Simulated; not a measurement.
# Au, PBE: a self-consistent calculation at fixed positions

Program: an electronic-structure code (development build), plane waves with its own PAW datasets. The cell matches entry 9012430 of the Crystallography Open Database, at 1.008 times its volume per atom.

## Input

Lengths are in Å, energies in eV and positions fractional. Keys for the starting density, mixing and convergence are left out.

```yaml
crystal:
  lattice:
    - [0.0, 2.04036987, 2.04036987]
    - [2.04036987, 0.0, 2.04036987]
    - [2.04036987, 2.04036987, 0.0]
  atoms:
    - { symbol: Au, position: [0.0, 0.0, 0.0] }
kpoints:
  mp_grid: { grid: [8, 8, 8], shift: [0.0, 0.0, 0.0] }
magnetization:
  spin_polarized: false
scf:
  occupations: { method: tetrahedron }
hamiltonian:
  pseudopotentials: { kind: paw }
  xc: pbe
basis:
  ecutwfc: 420
```

## Result

- Free energy: -13149.3034 eV per cell, -13149.3034 eV per atom (its zero depends on the PAW datasets)
- Valence electrons: 19
- k-points at the start of the run: 29
- Spin: not polarised

Electrons near each atom are the smooth valence density's integral over a sphere (radii in Å: Au 1.40). The spheres may overlap, only waves up to 11 Å⁻¹ are summed, and the values aren't ionic charges.

| Atom | Electrons |
|---|---|
| Au 1 | 17.88 |

Long-wave Fourier components of the smooth valence density, as its integral over the cell times exp(-iG·r), in electrons:

| h k l | d, Å | Re | Im |
|---|---|---|---|
| 0 0 1 | 2.356 | 9.00 | 0.00 |
| 0 1 0 | 2.356 | 9.00 | 0.00 |
| 1 0 0 | 2.356 | 9.00 | 0.00 |
| 1 1 1 | 2.356 | 9.00 | 0.00 |
| 0 1 1 | 2.040 | 7.31 | 0.00 |
| 1 0 1 | 2.040 | 7.31 | 0.00 |
| 1 1 0 | 2.040 | 7.31 | 0.00 |
| 1 2 1 | 1.443 | 3.39 | 0.00 |
| 2 1 1 | 1.443 | 3.39 | 0.00 |
| 0 1 -1 | 1.443 | 3.39 | 0.00 |
| 1 0 -1 | 1.443 | 3.39 | 0.00 |
| 1 1 2 | 1.443 | 3.39 | 0.00 |
| 1 -1 0 | 1.443 | 3.39 | 0.00 |
| 0 1 2 | 1.230 | 1.90 | 0.00 |

This state isn't known to be the ground state.
